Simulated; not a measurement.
# Zn2Fe4O8, PBE: a self-consistent calculation at fixed positions

Program: an electronic-structure code (development build), plane waves with its own PAW datasets. The cell is strained, with displaced atoms. It was generated, and needn't be a real material.

## Input

Lengths are in Å, energies in eV and positions fractional. Keys for the starting density, mixing and convergence are left out.

```yaml
crystal:
  lattice:
    - [0.005891, 4.197745, 4.217531]
    - [4.192837, 0.017044, 4.206379]
    - [4.205201, 4.198957, 0.00468]
  atoms:
    - { symbol: Zn, position: [0.983684, 0.013645, 0.006267] }
    - { symbol: Zn, position: [0.273461, 0.295681, 0.247153] }
    - { symbol: Fe, position: [0.617331, 0.641843, 0.607783] }
    - { symbol: Fe, position: [0.135654, 0.583699, 0.651241] }
    - { symbol: Fe, position: [0.635943, 0.617576, 0.125038] }
    - { symbol: Fe, position: [0.663714, 0.077889, 0.618794] }
    - { symbol: O, position: [0.371792, 0.391847, 0.380191] }
    - { symbol: O, position: [0.407805, 0.88092, 0.86249] }
    - { symbol: O, position: [0.376129, 0.409295, 0.849765] }
    - { symbol: O, position: [0.867326, 0.392941, 0.862185] }
    - { symbol: O, position: [0.887606, 0.352999, 0.372024] }
    - { symbol: O, position: [0.873694, 0.886884, 0.81166] }
    - { symbol: O, position: [0.431234, 0.86367, 0.341264] }
    - { symbol: O, position: [0.839424, 0.901246, 0.36653] }
kpoints:
  mp_grid: { grid: [4, 4, 4], shift: [0.5, 0.0, 0.5] }
magnetization:
  spin_polarized: false
scf:
  occupations: { method: fermi_dirac }
  lower_state_search: "off"
hamiltonian:
  pseudopotentials: { kind: paw }
  xc: pbe
basis:
  ecutwfc: 420
```

## Result

- Free energy: -29092.1482 eV per cell, -2078.0106 eV per atom (its zero depends on the PAW datasets)
- Energy extrapolated to zero smearing: -29091.8152 eV per cell
- Valence electrons: 136
- k-points at the start of the run: 32
- Spin: not polarised

Electrons near each atom are the smooth valence density's integral over a sphere (radii in Å: Zn 1.40, Fe 1.40, O 0.95). The spheres may overlap, only waves up to 11 Å⁻¹ are summed, and the values aren't ionic charges.

| Atom | Electrons |
|---|---|
| Zn 1 | 12.18 |
| Zn 2 | 12.78 |
| Fe 3 | 16.01 |
| Fe 4 | 16.14 |
| Fe 5 | 15.93 |
| Fe 6 | 16.85 |
| O 7 | 5.83 |
| O 8 | 5.63 |
| O 9 | 5.65 |
| O 10 | 5.69 |
| O 11 | 5.59 |
| O 12 | 5.73 |
| O 13 | 5.61 |
| O 14 | 5.75 |

Long-wave Fourier components of the smooth valence density, as the integral over the cell of the density times exp(-iG·r), in electrons:

| h k l | d, Å | Re | Im |
|---|---|---|---|
| 1 1 1 | 4.859 | -6.18 | -12.5 |
| 0 0 1 | 4.851 | -10.8 | 10.2 |
| 1 0 0 | 4.849 | -11.2 | 15.0 |
| 0 1 0 | 4.832 | -11.6 | 10.2 |
| 1 1 0 | 4.210 | -4.46 | 4.10 |
| 0 1 1 | 4.196 | -4.94 | 0.50 |
| 1 0 1 | 4.190 | 2.67 | 1.69 |
| 2 1 1 | 2.975 | 15.1 | -7.01 |
| 1 0 -1 | 2.974 | 15.3 | -6.67 |
| 1 1 2 | 2.971 | 17.0 | -7.72 |
| 1 2 1 | 2.970 | 14.9 | -7.58 |
| 0 1 -1 | 2.964 | 15.3 | -2.28 |
| 1 -1 0 | 2.958 | 18.5 | 18.9 |
| 2 1 0 | 2.539 | 26.9 | 23.8 |

This state isn't known to be the ground state. Spin polarisation was switched off, and a magnetic state may lie much lower.
